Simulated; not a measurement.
# Si2ErPd2, LDA with spin-orbit coupling: a self-consistent calculation at fixed positions

Program: an electronic-structure code (development build), plane waves with its own PAW datasets. The cell is strained, with displaced atoms. It was generated, and needn't be a real material.

## Input

Lengths are in Å, energies in eV and positions fractional. Keys for the starting density, mixing and convergence are left out.

```yaml
crystal:
  lattice:
    - [-0.035198, 4.144249, -0.136888]
    - [4.078772, -0.035198, -0.03925]
    - [2.069283, 2.220172, -5.022297]
  atoms:
    - { symbol: Si, position: [0.39069, 0.380702, 0.229657] }
    - { symbol: Si, position: [0.607096, 0.616739, 0.777846] }
    - { symbol: Er, position: [0.992277, 0.990413, 0.000646], spin: 3, spin_axis: [-0.00849, 0.99942, -0.03301] }
    - { symbol: Pd, position: [0.748829, 0.250238, 0.490745], spin: 1, spin_axis: [-0.00849, 0.99942, -0.03301] }
    - { symbol: Pd, position: [0.258637, 0.757296, 0.507527], spin: 1, spin_axis: [-0.00849, 0.99942, -0.03301] }
kpoints:
  mp_grid: { grid: [5, 5, 4], shift: [0.5, 0.5, 0.0] }
magnetization:
  noncollinear: true
  spin_orbit: true
scf:
  occupations: { method: fermi_dirac }
hamiltonian:
  pseudopotentials: { kind: paw_fr }
  xc: lda
basis:
  ecutwfc: 420
```

## Result

- Free energy: -26791.4616 eV per cell, -5358.2923 eV per atom (its zero depends on the PAW datasets)
- Energy extrapolated to zero smearing: -26791.2971 eV per cell
- Valence electrons: 66
- k-points at the start of the run: 100
- Spin: spinor wavefunctions
- Total spin moment of the cell: about (1.6, 1.7, 0.0) μB

Electrons near each atom are the smooth valence density's integral over a sphere (radii in Å: Si 1.40, Er 1.40, Pd 1.40). The spheres may overlap, only waves up to 11 Å⁻¹ are summed, and the values aren't ionic charges. The spin moments are the program's own, under a smooth weight round each atom that overlaps its neighbours', so an atom can show some of a neighbour's spin and they needn't add up to the total.

| Atom | Electrons | Spin moment (x, y, z), μB |
|---|---|---|
| Si 1 | 3.82 | 0.00, 0.00, 0.00 |
| Si 2 | 3.76 | 0.00, 0.00, 0.00 |
| Er 3 | 19.95 | 1.55, 1.67, 0.02 |
| Pd 4 | 17.58 | 0.00, 0.00, 0.00 |
| Pd 5 | 17.58 | 0.00, 0.00, 0.00 |

Long-wave Fourier components of the smooth valence density, as the integral over the cell of the density times exp(-iG·r), in electrons:

| h k l | d, Å | Re | Im |
|---|---|---|---|
| 0 0 1 | 4.925 | -11.1 | -0.26 |
| 1 0 1 | 3.909 | 16.2 | 0.76 |
| 0 1 1 | 3.795 | 11.6 | 1.02 |
| 0 1 0 | 3.741 | 14.3 | 0.96 |
| 1 0 0 | 3.726 | 12.8 | 0.80 |
| 1 -1 0 | 2.931 | -6.58 | -0.17 |
| 1 1 1 | 2.878 | -6.48 | 2.39 |
| 1 0 2 | 2.660 | 11.2 | 0.55 |
| 0 1 2 | 2.583 | 16.1 | 0.63 |
| 1 -1 1 | 2.556 | 33.1 | -0.09 |
| 1 1 2 | 2.553 | 32.8 | 0.56 |
| 0 1 -1 | 2.533 | 13.9 | 0.82 |
| 1 0 -1 | 2.492 | 12.6 | 0.69 |
| 1 -1 -1 | 2.483 | 32.3 | -0.19 |

This state isn't known to be the ground state. An open f shell has many self-consistent states, and a run often ends in a higher one.
